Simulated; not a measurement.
# Lu2Se4, a composed functional: a self-consistent calculation at fixed positions

Program: an electronic-structure code (development build), plane waves with its own PAW datasets. The cell is a known structure type with other elements put in, then strained and with its atoms displaced. It was generated, and needn't be a real material.

## Input

Lengths are in Å, energies in eV and positions fractional. Keys for the starting density, mixing and convergence are left out.

```yaml
crystal:
  lattice:
    - [-0.00208, 4.404055, 4.424895]
    - [4.375529, 0.031372, 4.391443]
    - [4.384817, 4.379891, 0.022085]
  atoms:
    - { symbol: Lu, position: [0.034643, 0.992377, 0.974295] }
    - { symbol: Lu, position: [0.249235, 0.238937, 0.260169] }
    - { symbol: Se, position: [0.63317, 0.603343, 0.652259] }
    - { symbol: Se, position: [0.126809, 0.61757, 0.628655] }
    - { symbol: Se, position: [0.618664, 0.609005, 0.136498] }
    - { symbol: Se, position: [0.625462, 0.123909, 0.617626] }
kpoints:
  mp_grid: { grid: [4, 4, 4], shift: [0.5, 0.0, 0.0] }
magnetization:
  spin_polarized: false
scf:
  occupations: { method: fermi_dirac, width: 0.0604 }
  lower_state_search: "off"
hamiltonian:
  pseudopotentials: { kind: paw }
  xc:
    exchange: { pbe: { weight: 1.0, kappa: 1.069, mu: 0.1646 } }
    correlation: lda
basis:
  ecutwfc: 420
```

## Result

- Free energy: -51406.0722 eV per cell, -8567.6787 eV per atom (its zero depends on the PAW datasets)
- Energy extrapolated to zero smearing: -51406.0342 eV per cell
- Valence electrons: 114
- k-points at the start of the run: 32
- Spin: not polarised

Electrons near each atom are the smooth valence density's integral over a sphere (radii in Å: Lu 1.40, Se 1.40). The spheres may overlap, only waves up to 11 Å⁻¹ are summed, and the values aren't ionic charges.

| Atom | Electrons |
|---|---|
| Lu 1 | 22.57 |
| Lu 2 | 22.58 |
| Se 3 | 14.78 |
| Se 4 | 14.78 |
| Se 5 | 14.78 |
| Se 6 | 14.78 |

Long-wave Fourier components of the smooth valence density, as its integral over the cell times exp(-iG·r), in electrons:

| h k l | d, Å | Re | Im |
|---|---|---|---|
| 1 0 0 | 5.086 | 1.37 | -6.32 |
| 1 1 1 | 5.083 | 3.62 | -0.58 |
| 0 0 1 | 5.049 | 0.91 | 2.39 |
| 0 1 0 | 5.035 | 0.62 | -3.47 |
| 1 1 0 | 4.397 | 2.21 | -4.82 |
| 0 1 1 | 4.381 | -1.66 | 4.13 |
| 1 0 1 | 4.376 | -1.45 | 0.36 |
| 2 1 1 | 3.122 | 34.4 | -0.41 |
| 1 0 -1 | 3.107 | 33.3 | -5.87 |
| 1 2 1 | 3.099 | 34.4 | 3.35 |
| 1 1 2 | 3.099 | 34.6 | 5.58 |
| 1 -1 0 | 3.094 | 33.7 | -7.68 |
| 0 1 -1 | 3.082 | 33.7 | 2.97 |
| 2 1 0 | 2.660 | 25.9 | 25.6 |

This state isn't known to be the ground state.
